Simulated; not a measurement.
# Sb2Cd2Br2S4, r2SCAN: a self-consistent calculation at fixed positions

Program: an electronic-structure code (development build), plane waves with its own PAW datasets. The cell is a known structure type with other elements put in, at an estimated volume, with no exact symmetry. It was generated, and needn't be a real material.

## Input

Lengths are in Å, energies in eV and positions fractional. Keys for the starting density, mixing and convergence are left out.

```yaml
crystal:
  lattice:
    - [0.00764582, 4.05255341, -0.00398077]
    - [6.77243378, -2.01369489, 0.03223632]
    - [0.15087722, 0.01014449, -10.06931203]
  atoms:
    - { symbol: Sb, position: [0.243479, 0.587616, 0.331042] }
    - { symbol: Sb, position: [0.715285, 0.448885, 0.694222] }
    - { symbol: Cd, position: [0.992562, 0.017563, 0.994228] }
    - { symbol: Cd, position: [0.002458, 0.002161, 0.507361] }
    - { symbol: Br, position: [0.313677, 0.726567, 0.922073] }
    - { symbol: Br, position: [0.622852, 0.297781, 0.088601] }
    - { symbol: S, position: [0.336464, 0.70894, 0.552203] }
    - { symbol: S, position: [0.639184, 0.322785, 0.41941] }
    - { symbol: S, position: [0.886634, 0.873862, 0.258898] }
    - { symbol: S, position: [0.071384, 0.185305, 0.7524] }
kpoints:
  mp_grid: { grid: [5, 3, 2], shift: [0.5, 0.0, 0.5] }
magnetization:
  spin_polarized: false
scf:
  occupations: { method: fermi_dirac, width: 0.0251 }
  lower_state_search: "off"
hamiltonian:
  pseudopotentials: { kind: paw }
  xc: r2scan
basis:
  ecutwfc: 500
```

## Result

- Free energy: -38748.4572 eV per cell, -3874.8457 eV per atom (its zero depends on the PAW datasets)
- Energy extrapolated to zero smearing: -38748.4572 eV per cell
- Valence electrons: 108
- k-points at the start of the run: 15
- Spin: not polarised

Electrons near each atom are the smooth valence density's integral over a sphere (radii in Å: Sb 1.40, Cd 1.40, Br 1.40, S 1.32). The spheres may overlap, only waves up to 11 Å⁻¹ are summed, and the values aren't ionic charges.

| Atom | Electrons |
|---|---|
| Sb 1 | 12.86 |
| Sb 2 | 12.69 |
| Cd 3 | 18.44 |
| Cd 4 | 18.47 |
| Br 5 | 6.04 |
| Br 6 | 6.03 |
| S 7 | 5.33 |
| S 8 | 5.14 |
| S 9 | 5.16 |
| S 10 | 5.20 |

Long-wave Fourier components of the smooth valence density, as the integral over the cell of the density times exp(-iG·r), in electrons:

| h k l | d, Å | Re | Im |
|---|---|---|---|
| 0 0 1 | 10.070 | -10.7 | 1.11 |
| 0 1 0 | 6.776 | 12.1 | -0.01 |
| 0 1 1 | 5.649 | 18.0 | -4.78 |
| 0 1 -1 | 5.595 | 1.51 | -3.29 |
| 0 0 2 | 5.035 | 20.6 | 3.49 |
| 0 1 2 | 4.062 | 27.6 | -1.26 |
| 0 1 -2 | 4.021 | 45.8 | 1.46 |
| 1 0 0 | 3.887 | 26.2 | -0.26 |
| 1 -1 0 | 3.879 | 20.7 | 0.54 |
| 1 0 1 | 3.632 | -8.64 | 2.49 |
| 1 -1 -1 | 3.621 | -7.22 | -2.56 |
| 1 0 -1 | 3.620 | 9.26 | 1.34 |
| 1 -1 1 | 3.618 | 10.8 | 4.61 |
| 0 2 0 | 3.388 | 27.4 | -3.60 |

This state isn't known to be the ground state.
